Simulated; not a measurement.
# P4Sc4, a composed functional: a self-consistent calculation at fixed positions

Program: an electronic-structure code (development build), plane waves with its own PAW datasets. The cell is strained, with displaced atoms. It was generated, and needn't be a real material.

## Input

Lengths are in Å, energies in eV and positions fractional. Keys for the starting density, mixing and convergence are left out.

```yaml
crystal:
  lattice:
    - [-5.310187, -0.004412, -0.045137]
    - [0.045137, 0.015106, 5.352165]
    - [-2.628114, 5.330342, 2.66862]
  atoms:
    - { symbol: P, position: [0.251355, 0.24465, 0.496343] }
    - { symbol: P, position: [0.760586, 0.74975, 0.495474] }
    - { symbol: P, position: [0.002458, 0.506892, 0.996132] }
    - { symbol: P, position: [0.494157, 0.001443, 0.00414] }
    - { symbol: Sc, position: [0.003822, 0.999513, 0.996209] }
    - { symbol: Sc, position: [0.503774, 0.498348, 0.997238] }
    - { symbol: Sc, position: [0.235632, 0.741666, 0.508524] }
    - { symbol: Sc, position: [0.758297, 0.254561, 0.489704] }
kpoints:
  mp_grid: { grid: [4, 4, 4], shift: [0.5, 0.5, 0.5] }
magnetization:
  spin_polarized: false
scf:
  occupations: { method: gaussian, width: 0.0183 }
  lower_state_search: "off"
hamiltonian:
  pseudopotentials: { kind: paw }
  xc: { exchange: { pbe: 0.65, slater: 0.35 }, correlation: lyp }
basis:
  ecutwfc: 420
```

## Result

- Free energy: -11425.7296 eV per cell, -1428.2162 eV per atom (its zero depends on the PAW datasets)
- Energy extrapolated to zero smearing: -11425.7296 eV per cell
- Valence electrons: 64
- k-points at the start of the run: 32
- Spin: not polarised

Electrons near each atom are the smooth valence density's integral over a sphere (radii in Å: P 1.39, Sc 1.40). The spheres may overlap, only waves up to 11 Å⁻¹ are summed, and the values aren't ionic charges.

| Atom | Electrons |
|---|---|
| P 1 | 4.68 |
| P 2 | 4.68 |
| P 3 | 4.70 |
| P 4 | 4.65 |
| Sc 5 | 9.61 |
| Sc 6 | 9.61 |
| Sc 7 | 9.63 |
| Sc 8 | 9.60 |

Long-wave Fourier components of the smooth valence density, as the integral over the cell of the density times exp(-iG·r), in electrons:

| h k l | d, Å | Re | Im |
|---|---|---|---|
| 0 0 1 | 5.325 | 0.03 | 0.07 |
| 0 1 1 | 4.793 | -0.41 | -0.08 |
| 0 1 0 | 4.771 | -0.57 | 0.06 |
| 1 0 0 | 4.755 | 1.42 | -0.17 |
| 1 0 1 | 4.749 | -0.40 | 0.05 |
| 1 -1 0 | 3.801 | -0.01 | -1.11 |
| 1 1 1 | 3.738 | 0.03 | -0.38 |
| 1 -1 -1 | 3.102 | 17.9 | -0.47 |
| 1 -1 1 | 3.087 | 17.9 | 0.01 |
| 1 1 2 | 3.063 | 17.9 | 0.80 |
| 1 1 0 | 3.055 | 17.8 | 0.32 |
| 0 1 2 | 2.966 | 1.01 | -0.06 |
| 1 0 -1 | 2.953 | -1.76 | -0.24 |
| 0 1 -1 | 2.951 | 1.19 | 0.07 |

This state isn't known to be the ground state.
